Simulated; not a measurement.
# CsVO3, PBE: a self-consistent calculation at fixed positions

Program: an electronic-structure code (development build), plane waves with its own PAW datasets. The cell is a known structure type with other elements put in, at an estimated volume. It was generated, and needn't be a real material.

## Input

Lengths are in Å, energies in eV and positions fractional. Keys for the starting density, mixing and convergence are left out.

```yaml
crystal:
  lattice:
    - [-4.09009559, 0.0, 0.0]
    - [0.0, -2.91368535, 2.92400604]
    - [0.0, 2.91368535, 2.92400604]
  atoms:
    - { symbol: Cs, position: [0.0, 0.0, 0.0] }
    - { symbol: V, position: [0.5, 0.517, 0.517] }
    - { symbol: O, position: [0.0, 0.489, 0.489] }
    - { symbol: O, position: [0.5, 0.99233, 0.50453] }
    - { symbol: O, position: [0.5, 0.50453, 0.99233] }
kpoints:
  mp_grid: { grid: [5, 4, 4], shift: [0.5, 0.0, 0.0] }
magnetization:
  spin_polarized: false
scf:
  occupations: { method: cold, width: 0.0139 }
  lower_state_search: "off"
hamiltonian:
  pseudopotentials: { kind: paw }
  xc: pbe
basis:
  ecutwfc: 420
```

## Result

- Free energy: -10286.4942 eV per cell, -2057.2988 eV per atom (its zero depends on the PAW datasets)
- Energy extrapolated to zero smearing: -10286.4942 eV per cell
- Valence electrons: 40
- k-points at the start of the run: 21
- Spin: not polarised

Electrons near each atom are the smooth valence density's integral over a sphere (radii in Å: Cs 1.40, V 1.40, O 0.95). The spheres may overlap, only waves up to 11 Å⁻¹ are summed, and the values aren't ionic charges.

| Atom | Electrons |
|---|---|
| Cs 1 | 6.81 |
| V 2 | 12.38 |
| O 3 | 5.55 |
| O 4 | 5.55 |
| O 5 | 5.55 |

Long-wave Fourier components of the smooth valence density, as the integral over the cell of the density times exp(-iG·r), in electrons:

| h k l | d, Å | Re | Im |
|---|---|---|---|
| 0 0 1 | 4.128 | -9.88 | 1.11 |
| 0 1 0 | 4.128 | -9.88 | 1.11 |
| 1 0 0 | 4.090 | -9.92 | 0.00 |
| 0 1 1 | 2.924 | 6.19 | -1.33 |
| 0 1 -1 | 2.914 | 6.41 | 0.00 |
| 1 0 1 | 2.905 | 6.31 | -1.51 |
| 1 0 -1 | 2.905 | 6.31 | 1.51 |
| 1 1 0 | 2.905 | 6.31 | -1.51 |
| 1 -1 0 | 2.905 | 6.31 | 1.51 |
| 1 1 1 | 2.379 | 5.97 | 2.14 |
| 1 -1 -1 | 2.379 | 5.97 | -2.14 |
| 1 1 -1 | 2.373 | 5.80 | 0.00 |
| 1 -1 1 | 2.373 | 5.80 | 0.00 |
| 0 0 2 | 2.064 | 15.7 | -0.67 |

This state isn't known to be the ground state.
